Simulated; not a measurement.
# Ag4Cd4, PBEsol with spin-orbit coupling: a self-consistent calculation at fixed positions

Program: an electronic-structure code (development build), plane waves with its own PAW datasets. The cell is strained, with displaced atoms. It was generated, and needn't be a real material.

## Input

Lengths are in Å, energies in eV and positions fractional. Keys for the starting density, mixing and convergence are left out.

```yaml
crystal:
  lattice:
    - [6.663582, 3.313683, -0.051126]
    - [-0.060261, 6.747889, -0.00729]
    - [-0.02374, -0.003645, 3.360253]
  atoms:
    - { symbol: Ag, position: [0.987614, 0.010779, 0.993045] }
    - { symbol: Ag, position: [0.985877, 0.503946, 0.999891] }
    - { symbol: Ag, position: [0.506871, 0.260265, 0.988336] }
    - { symbol: Ag, position: [0.49992, 0.750837, 0.00731] }
    - { symbol: Cd, position: [0.249514, 0.128091, 0.498831] }
    - { symbol: Cd, position: [0.249891, 0.623537, 0.515053] }
    - { symbol: Cd, position: [0.749257, 0.374944, 0.499987] }
    - { symbol: Cd, position: [0.759022, 0.859583, 0.49603] }
kpoints:
  mp_grid: { grid: [3, 3, 5], shift: [0.5, 0.5, 0.0] }
magnetization:
  noncollinear: true
  spin_orbit: true
scf:
  occupations: { method: methfessel_paxton, width: 0.2814 }
hamiltonian:
  pseudopotentials: { kind: paw_fr }
  xc: pbesol
basis:
  ecutwfc: 420
```

## Result

- Free energy: -62845.5646 eV per cell, -7855.6956 eV per atom (its zero depends on the PAW datasets)
- Energy extrapolated to zero smearing: -62845.5635 eV per cell
- Valence electrons: 156
- k-points at the start of the run: 23
- Spin: spinor wavefunctions, with every site's spin moment under 0.01 μB

Electrons near each atom are the smooth valence density's integral over a sphere (radii in Å: Ag 1.40, Cd 1.40). The spheres may overlap, only waves up to 11 Å⁻¹ are summed, and the values aren't ionic charges.

| Atom | Electrons |
|---|---|
| Ag 1 | 18.05 |
| Ag 2 | 18.08 |
| Ag 3 | 18.05 |
| Ag 4 | 18.05 |
| Cd 5 | 18.73 |
| Cd 6 | 18.74 |
| Cd 7 | 18.82 |
| Cd 8 | 18.78 |

Long-wave Fourier components of the smooth valence density, as its integral over the cell times exp(-iG·r), in electrons:

| h k l | d, Å | Re | Im |
|---|---|---|---|
| 1 0 0 | 6.692 | 0.91 | 3.60 |
| 0 1 0 | 6.069 | -2.68 | 0.10 |
| 1 1 0 | 5.982 | 1.02 | -1.13 |
| 1 -1 0 | 3.753 | 2.08 | -1.03 |
| 2 1 0 | 3.691 | -2.01 | -0.22 |
| 1 2 0 | 3.373 | -3.36 | -4.55 |
| 0 0 1 | 3.360 | -3.26 | 1.88 |
| 2 0 0 | 3.346 | -3.61 | 4.75 |
| 0 2 0 | 3.034 | -2.93 | -0.81 |
| 1 0 -1 | 3.020 | -2.23 | 2.42 |
| 2 2 0 | 2.991 | 1.58 | 4.72 |
| 1 0 1 | 2.986 | 0.63 | 2.79 |
| 0 1 1 | 2.945 | 1.23 | -1.73 |
| 1 1 -1 | 2.940 | 4.12 | -2.45 |

This state isn't known to be the ground state.
